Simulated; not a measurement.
# Rh4H12, PBE: a self-consistent calculation at fixed positions

Program: an electronic-structure code (development build), plane waves with its own PAW datasets. The cell is a known structure type with other elements put in, at an estimated volume. It was generated, and needn't be a real material.

## Input

Lengths are in Å, energies in eV and positions fractional. Keys for the starting density, mixing and convergence are left out.

```yaml
crystal:
  lattice:
    - [3.99408347, 3.99408347, 0.0]
    - [3.99408347, -3.99408347, 0.0]
    - [0.0, 0.0, 3.99408347]
  atoms:
    - { symbol: Rh, position: [0.0, 0.0, 0.0], spin: 1.0 }
    - { symbol: Rh, position: [0.5, 0.5, 0.0], spin: 1.0 }
    - { symbol: Rh, position: [0.0, 0.5, 0.5], spin: 1.0 }
    - { symbol: Rh, position: [0.5, 0.0, 0.5], spin: 1.0 }
    - { symbol: H, position: [0.125, 0.125, 0.5] }
    - { symbol: H, position: [0.625, 0.625, 0.5] }
    - { symbol: H, position: [0.125, 0.375, 0.0] }
    - { symbol: H, position: [0.625, 0.875, 0.0] }
    - { symbol: H, position: [0.375, 0.375, 0.5] }
    - { symbol: H, position: [0.875, 0.875, 0.5] }
    - { symbol: H, position: [0.375, 0.125, 0.0] }
    - { symbol: H, position: [0.875, 0.625, 0.0] }
    - { symbol: H, position: [0.25, 0.75, 0.75] }
    - { symbol: H, position: [0.75, 0.25, 0.75] }
    - { symbol: H, position: [0.25, 0.75, 0.25] }
    - { symbol: H, position: [0.75, 0.25, 0.25] }
kpoints:
  mp_grid: { grid: [3, 3, 5], shift: [0.0, 0.0, 0.0] }
magnetization:
  spin_polarized: true
scf:
  occupations: { method: cold, width: 0.0987 }
hamiltonian:
  pseudopotentials: { kind: paw }
  xc: pbe
basis:
  ecutwfc: 420
```

## Result

- Free energy: -25791.4330 eV per cell, -1611.9646 eV per atom (its zero depends on the PAW datasets)
- Energy extrapolated to zero smearing: -25791.4310 eV per cell
- Valence electrons: 80
- k-points at the start of the run: 9
- Spin: collinear, with every site's spin moment under 0.01 μB

Electrons near each atom are the smooth valence density's integral over a sphere (radii in Å: Rh 1.40, H 0.66). The spheres may overlap, only waves up to 11 Å⁻¹ are summed, and the values aren't ionic charges.

| Atom | Electrons |
|---|---|
| Rh 1 | 15.85 |
| Rh 2 | 15.85 |
| Rh 3 | 15.85 |
| Rh 4 | 15.85 |
| H 5 | 0.51 |
| H 6 | 0.51 |
| H 7 | 0.51 |
| H 8 | 0.51 |
| H 9 | 0.51 |
| H 10 | 0.51 |
| H 11 | 0.51 |
| H 12 | 0.51 |
| H 13 | 0.51 |
| H 14 | 0.51 |
| H 15 | 0.51 |
| H 16 | 0.51 |

Long-wave Fourier components of the smooth valence density, as its integral over the cell times exp(-iG·r), in electrons:

| h k l | d, Å | Re | Im |
|---|---|---|---|
| 0 2 0 | 2.824 | 38.2 | 0.00 |
| 1 1 1 | 2.824 | 38.1 | 0.00 |
| 1 1 -1 | 2.824 | 38.1 | 0.00 |
| 1 -1 1 | 2.824 | 38.1 | 0.00 |
| 1 -1 -1 | 2.824 | 38.1 | 0.00 |
| 2 0 0 | 2.824 | 38.2 | 0.00 |
| 2 2 0 | 1.997 | 28.1 | 0.00 |
| 0 0 2 | 1.997 | 28.1 | 0.00 |
| 2 -2 0 | 1.997 | 28.1 | 0.00 |
| 1 3 0 | 1.786 | -2.19 | 0.00 |
| 2 2 1 | 1.786 | 2.20 | 0.00 |
| 2 2 -1 | 1.786 | 2.20 | 0.00 |
| 3 1 0 | 1.786 | -2.19 | 0.00 |
| 3 -1 0 | 1.786 | 2.19 | 0.00 |

This state isn't known to be the ground state.
